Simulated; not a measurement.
# Na2Fe2F5, r2SCAN: a self-consistent calculation at fixed positions

Program: an electronic-structure code (development build), plane waves with its own PAW datasets. The cell is a crystal's, with a point defect. It was generated, and needn't be a real material.

## Input

Lengths are in Å, energies in eV and positions fractional. Keys for the starting density, mixing and convergence are left out.

```yaml
crystal:
  lattice:
    - [3.166024, 0.031569, -0.024251]
    - [1.531657, -5.131081, -0.037347]
    - [0.057647, -0.036856, -7.365334]
  atoms:
    - { symbol: Na, position: [0.732787, 0.509188, 0.748746] }
    - { symbol: Na, position: [0.262737, 0.48482, 0.249039] }
    - { symbol: Fe, position: [0.009478, 0.992088, 0.003133], spin: 4.0 }
    - { symbol: Fe, position: [0.007846, 0.999222, 0.497945], spin: -4.0 }
    - { symbol: F, position: [0.080671, 0.831707, 0.753456] }
    - { symbol: F, position: [0.918836, 0.177317, 0.2549] }
    - { symbol: F, position: [0.374824, 0.259509, 0.556172] }
    - { symbol: F, position: [0.372076, 0.256016, 0.943653] }
    - { symbol: F, position: [0.619711, 0.747612, 0.443184] }
kpoints:
  mp_grid: { grid: [6, 4, 3], shift: [0.0, 0.0, 0.0] }
magnetization:
  spin_polarized: true
scf:
  occupations: { method: fermi_dirac }
hamiltonian:
  pseudopotentials: { kind: paw }
  xc: r2scan
basis:
  ecutwfc: 500
```

## Result

- Free energy: -16003.6532 eV per cell, -1778.1837 eV per atom (its zero depends on the PAW datasets)
- Energy extrapolated to zero smearing: -16003.6365 eV per cell
- Valence electrons: 85
- k-points at the start of the run: 38
- Spin: collinear
- Total spin moment of the cell: about -0.8 μB

Electrons near each atom are the smooth valence density's integral over a sphere (radii in Å: Na 1.40, Fe 1.40, F 0.96). The spheres may overlap, only waves up to 11 Å⁻¹ are summed, and the values aren't ionic charges. The spin moments are the program's own, from other spheres that don't overlap.

| Atom | Electrons | Spin moment, μB |
|---|---|---|
| Na 1 | 8.31 | 0.00 |
| Na 2 | 8.34 | -0.01 |
| Fe 3 | 15.17 | 3.21 |
| Fe 4 | 15.37 | -3.43 |
| F 5 | 6.77 | -0.01 |
| F 6 | 6.77 | -0.03 |
| F 7 | 6.74 | -0.07 |
| F 8 | 6.74 | 0.03 |
| F 9 | 6.75 | -0.08 |

Long-wave Fourier components of the smooth valence density, as its integral over the cell times exp(-iG·r), in electrons:

| h k l | d, Å | Re | Im |
|---|---|---|---|
| 0 0 1 | 7.364 | -6.36 | 1.82 |
| 0 1 0 | 5.146 | 17.4 | -6.15 |
| 0 1 1 | 4.238 | -5.28 | -5.23 |
| 0 1 -1 | 4.198 | 5.82 | -4.56 |
| 0 0 2 | 3.682 | 12.3 | 4.15 |
| 1 0 0 | 3.043 | 19.2 | -5.42 |
| 0 1 2 | 3.009 | 26.9 | -2.83 |
| 1 1 0 | 3.009 | 20.8 | 3.20 |
| 0 1 -2 | 2.980 | 33.6 | -3.42 |
| 1 0 1 | 2.824 | -0.28 | -5.61 |
| 1 1 1 | 2.803 | 6.27 | 3.13 |
| 1 0 -1 | 2.800 | 7.52 | -2.04 |
| 1 1 -1 | 2.768 | -0.01 | 5.19 |
| 0 2 0 | 2.573 | 12.1 | 2.85 |

This state isn't known to be the ground state.
